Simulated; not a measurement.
# BiKO6Li6, PBE: a self-consistent calculation at fixed positions

Program: an electronic-structure code (development build), plane waves with its own PAW datasets. The cell is strained, with displaced atoms. It was generated, and needn't be a real material.

## Input

Lengths are in Å, energies in eV and positions fractional. Keys for the starting density, mixing and convergence are left out.

```yaml
crystal:
  lattice:
    - [4.30181, 2.498893, 2.511578]
    - [-4.272763, 2.475499, 2.484683]
    - [-0.005737, -4.973055, 2.496794]
  atoms:
    - { symbol: Bi, position: [0.98153, 0.005195, 0.979254] }
    - { symbol: K, position: [0.50077, 0.500534, 0.497676] }
    - { symbol: O, position: [0.248834, 0.913086, 0.294657] }
    - { symbol: O, position: [0.265582, 0.275593, 0.929588] }
    - { symbol: O, position: [0.913211, 0.273956, 0.2802] }
    - { symbol: O, position: [0.736321, 0.103741, 0.731544] }
    - { symbol: O, position: [0.107694, 0.727834, 0.714766] }
    - { symbol: O, position: [0.719939, 0.709905, 0.067156] }
    - { symbol: Li, position: [0.670072, 0.355394, 0.015211] }
    - { symbol: Li, position: [0.987528, 0.645185, 0.357244] }
    - { symbol: Li, position: [0.349333, 0.031348, 0.642039] }
    - { symbol: Li, position: [0.348296, 0.654961, 0.995288] }
    - { symbol: Li, position: [0.996346, 0.333029, 0.649026] }
    - { symbol: Li, position: [0.661158, 0.002261, 0.336376] }
kpoints:
  mp_grid: { grid: [4, 4, 4], shift: [0.5, 0.5, 0.5] }
magnetization:
  spin_polarized: false
scf:
  occupations: { method: fermi_dirac }
  lower_state_search: "off"
hamiltonian:
  pseudopotentials: { kind: paw }
  xc: pbe
basis:
  ecutwfc: 420
```

## Result

- Free energy: -18574.9950 eV per cell, -1326.7854 eV per atom (its zero depends on the PAW datasets)
- Energy extrapolated to zero smearing: -18574.9950 eV per cell
- Valence electrons: 78
- k-points at the start of the run: 32
- Spin: not polarised

Electrons near each atom are the smooth valence density's integral over a sphere (radii in Å: Bi 1.40, K 1.40, O 0.95, Li 1.40). The spheres may overlap, only waves up to 11 Å⁻¹ are summed, and the values aren't ionic charges.

| Atom | Electrons |
|---|---|
| Bi 1 | 13.13 |
| K 2 | 7.85 |
| O 3 | 5.61 |
| O 4 | 5.68 |
| O 5 | 5.68 |
| O 6 | 5.74 |
| O 7 | 5.63 |
| O 8 | 5.65 |
| Li 9 | 3.64 |
| Li 10 | 3.68 |
| Li 11 | 3.59 |
| Li 12 | 3.42 |
| Li 13 | 3.61 |
| Li 14 | 3.26 |

Long-wave Fourier components of the smooth valence density, as the integral over the cell of the density times exp(-iG·r), in electrons:

| h k l | d, Å | Re | Im |
|---|---|---|---|
| 1 0 0 | 5.298 | 11.2 | 1.05 |
| 0 0 1 | 5.286 | 9.27 | 1.30 |
| 0 1 0 | 5.257 | 9.11 | -1.48 |
| 1 0 -1 | 4.312 | 6.67 | 1.59 |
| 0 1 -1 | 4.292 | 6.66 | -2.07 |
| 1 -1 0 | 4.287 | 7.45 | 1.19 |
| 1 0 1 | 3.351 | 10.7 | 2.71 |
| 1 1 0 | 3.348 | 13.7 | -0.84 |
| 0 1 1 | 3.340 | 10.2 | 0.85 |
| 1 1 -1 | 3.340 | 12.6 | -1.10 |
| 1 -1 1 | 3.331 | 13.9 | 2.62 |
| 1 -1 -1 | 3.329 | 16.2 | 2.15 |
| 2 0 0 | 2.649 | -1.70 | 0.31 |
| 2 0 -1 | 2.644 | -11.4 | 1.05 |

This state isn't known to be the ground state.
